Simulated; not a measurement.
# CePd3B, ωPBEh: a self-consistent calculation at fixed positions

Program: an electronic-structure code (development build), plane waves with its own PAW datasets. The cell is strained, with displaced atoms. It was generated, and needn't be a real material.

## Input

Lengths are in Å, energies in eV and positions fractional. Keys for the starting density, mixing and convergence are left out.

```yaml
crystal:
  lattice:
    - [4.230416, 0.010575, 0.070341]
    - [0.010575, 4.385096, 0.032617]
    - [0.070341, 0.032617, 4.213441]
  atoms:
    - { symbol: Ce, position: [0.963549, 0.010047, 0.04387] }
    - { symbol: Pd, position: [0.021823, 0.481799, 0.534185] }
    - { symbol: Pd, position: [0.449857, 0.042805, 0.553972] }
    - { symbol: Pd, position: [0.518598, 0.559873, 0.987469] }
    - { symbol: B, position: [0.467196, 0.536553, 0.501192] }
kpoints:
  mp_grid: { grid: [3, 3, 3], shift: [0, 0, 0] }
magnetization:
  spin_polarized: false
scf:
  occupations: { method: fermi_dirac }
hamiltonian:
  pseudopotentials: { kind: paw }
  xc: wpbeh
basis:
  ecutwfc: 420
```

## Result

The hybrid ran on the mesh above. Its free energy and density were then corrected to a 4×4×4 mesh, by adding the change that a PBE run showed between the two meshes.

- Free energy: -27650.4502 eV per cell, -5530.0900 eV per atom (its zero depends on the PAW datasets)
- Valence electrons: 69
- k-points at the start of the run: 14
- Spin: not polarised

Electrons near each atom are the smooth valence density's integral over a sphere (radii in Å: Ce 1.40, Pd 1.40, B 1.15). The spheres may overlap, only waves up to 11 Å⁻¹ are summed, and the values aren't ionic charges.

| Atom | Electrons |
|---|---|
| Ce 1 | 9.29 |
| Pd 2 | 17.72 |
| Pd 3 | 17.61 |
| Pd 4 | 17.66 |
| B 5 | 3.24 |

Long-wave Fourier components of the smooth valence density, as its integral over the cell times exp(-iG·r), in electrons:

| h k l | d, Å | Re | Im |
|---|---|---|---|
| 0 1 0 | 4.385 | -8.70 | -0.16 |
| 1 0 0 | 4.229 | -8.78 | -3.55 |
| 0 0 1 | 4.211 | -8.47 | 7.04 |
| 0 1 1 | 3.060 | -3.60 | 7.26 |
| 1 1 0 | 3.051 | -7.36 | -5.17 |
| 1 -1 0 | 3.037 | -4.26 | 1.40 |
| 1 0 1 | 3.035 | -5.17 | 4.35 |
| 0 1 -1 | 3.015 | -5.46 | 8.79 |
| 1 0 -1 | 2.936 | -8.61 | 10.7 |
| 1 1 1 | 2.512 | 30.3 | -9.52 |
| 1 -1 1 | 2.479 | 29.5 | 0.84 |
| 1 -1 -1 | 2.448 | 26.5 | 10.2 |
| 1 1 -1 | 2.431 | 27.9 | 1.45 |
| 0 2 0 | 2.192 | 24.1 | -8.69 |

This state isn't known to be the ground state.
